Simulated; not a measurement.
# Zn4Ag2Au2, r2SCAN: a self-consistent calculation at fixed positions

Program: an electronic-structure code (development build), plane waves with its own PAW datasets. The cell is a slab in vacuum. It was generated, and needn't be a real material.

## Input

Lengths are in Å, energies in eV and positions fractional. Keys for the starting density, mixing and convergence are left out.

```yaml
crystal:
  lattice:
    - [4.557122, 0.0, 0.0]
    - [2.175075, -3.935828, 0.0]
    - [0.0, 0.0, 23.79040846]
  atoms:
    - { symbol: Zn, position: [0.296469, 0.296289, 0.35728685] }
    - { symbol: Zn, position: [0.597017, 0.655278, 0.52803513] }
    - { symbol: Zn, position: [0.947236, 0.977155, 0.44353043] }
    - { symbol: Zn, position: [0.287528, 0.333418, 0.59581438] }
    - { symbol: Ag, position: [0.309002, 0.274488, 0.48111055] }
    - { symbol: Ag, position: [0.640056, 0.685115, 0.64271315] }
    - { symbol: Au, position: [0.623045, 0.618719, 0.40376293] }
    - { symbol: Au, position: [0.925571, 0.01139, 0.55301135] }
kpoints:
  mp_grid: { grid: [5, 5, 1], shift: [0.5, 0.5, 0.0] }
magnetization:
  spin_polarized: false
scf:
  occupations: { method: methfessel_paxton, width: 0.1685 }
  lower_state_search: "off"
hamiltonian:
  pseudopotentials: { kind: paw }
  xc: r2scan
efield:
  axis: 3
  dipole_correction: true
  amplitude: 0.21
basis:
  ecutwfc: 500
```

## Result

- Free energy: -54835.6135 eV per cell, -6854.4517 eV per atom (its zero depends on the PAW datasets)
- Energy extrapolated to zero smearing: -54835.6117 eV per cell
- Valence electrons: 124
- k-points at the start of the run: 13
- Spin: not polarised

Electrons near each atom are the smooth valence density's integral over a sphere (radii in Å: Zn 1.40, Ag 1.40, Au 1.40). The spheres may overlap, only waves up to 11 Å⁻¹ are summed, and the values aren't ionic charges.

| Atom | Electrons |
|---|---|
| Zn 1 | 10.87 |
| Zn 2 | 11.21 |
| Zn 3 | 11.15 |
| Zn 4 | 11.08 |
| Ag 5 | 18.09 |
| Ag 6 | 17.89 |
| Au 7 | 17.78 |
| Au 8 | 17.90 |

Long-wave Fourier components of the smooth valence density, as its integral over the cell times exp(-iG·r), in electrons:

| h k l | d, Å | Re | Im |
|---|---|---|---|
| 0 0 1 | 23.790 | -104 | 3.30 |
| 0 0 2 | 11.895 | 56.2 | -3.74 |
| 0 0 3 | 7.930 | -8.35 | 1.18 |
| 0 0 4 | 5.948 | -16.8 | 1.66 |
| 0 0 5 | 4.758 | 15.4 | -1.70 |
| 1 0 0 | 3.989 | -16.1 | 4.20 |
| 0 0 6 | 3.965 | -1.05 | -1.61 |
| 0 1 0 | 3.936 | -7.75 | -0.53 |
| 1 0 1 | 3.934 | 1.72 | -3.01 |
| 1 0 -1 | 3.934 | 19.0 | -2.23 |
| 1 1 0 | 3.899 | -12.1 | -7.78 |
| 0 1 1 | 3.883 | -6.63 | 3.97 |
| 0 1 -1 | 3.883 | 12.9 | 1.03 |
| 1 1 1 | 3.847 | 11.5 | 3.33 |

This state isn't known to be the ground state.
